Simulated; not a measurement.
# ThPd2Si2, PBE: a self-consistent calculation at fixed positions

Program: an electronic-structure code (development build), plane waves with its own PAW datasets. The cell is a crystal's, with a point defect. It was generated, and needn't be a real material.

## Input

Lengths are in Å, energies in eV and positions fractional. Keys for the starting density, mixing and convergence are left out.

```yaml
crystal:
  lattice:
    - [0.006226, 4.288234, 0.007493]
    - [4.270866, 0.006226, 0.007338]
    - [2.129853, 2.138354, -5.057121]
  atoms:
    - { symbol: Th, position: [0.72626, 0.26847, 0.517776] }
    - { symbol: Pd, position: [0.251197, 0.770483, 0.485998] }
    - { symbol: Si, position: [0.363509, 0.393219, 0.249086] }
    - { symbol: Si, position: [0.635328, 0.626454, 0.770026] }
    - { symbol: Pd, position: [0.008958, 0.993527, 0.016551] }
kpoints:
  mp_grid: { grid: [5, 5, 4], shift: [0.5, 0.0, 0.5] }
magnetization:
  spin_polarized: false
scf:
  occupations: { method: fermi_dirac }
  lower_state_search: "off"
hamiltonian:
  pseudopotentials: { kind: paw }
  xc: pbe
basis:
  ecutwfc: 420
```

## Result

- Free energy: -28448.3479 eV per cell, -5689.6696 eV per atom (its zero depends on the PAW datasets)
- Energy extrapolated to zero smearing: -28448.2756 eV per cell
- Valence electrons: 56
- k-points at the start of the run: 50
- Spin: not polarised

Electrons near each atom are the smooth valence density's integral over a sphere (radii in Å: Th 1.40, Pd 1.40, Si 1.40). The spheres may overlap, only waves up to 11 Å⁻¹ are summed, and the values aren't ionic charges.

| Atom | Electrons |
|---|---|
| Th 1 | 9.08 |
| Pd 2 | 17.56 |
| Si 3 | 3.83 |
| Si 4 | 3.82 |
| Pd 5 | 17.01 |

Long-wave Fourier components of the smooth valence density, as its integral over the cell times exp(-iG·r), in electrons:

| h k l | d, Å | Re | Im |
|---|---|---|---|
| 0 0 1 | 5.064 | -7.51 | -2.07 |
| 1 0 0 | 3.954 | 10.3 | -8.62 |
| 1 0 1 | 3.944 | 9.72 | 5.68 |
| 0 1 0 | 3.940 | 12.0 | 8.45 |
| 0 1 1 | 3.930 | 11.9 | -8.49 |
| 1 1 1 | 3.030 | -1.71 | -0.78 |
| 1 -1 0 | 3.022 | -1.48 | -3.46 |
| 1 0 -1 | 2.657 | 13.3 | 8.17 |
| 0 1 -1 | 2.653 | 9.13 | -5.77 |
| 1 0 2 | 2.648 | 13.0 | -10.2 |
| 0 1 2 | 2.644 | 9.86 | 5.77 |
| 1 1 0 | 2.606 | 23.1 | -1.44 |
| 1 -1 -1 | 2.595 | 22.8 | 1.38 |
| 1 -1 1 | 2.595 | 22.8 | 0.48 |

This state isn't known to be the ground state.
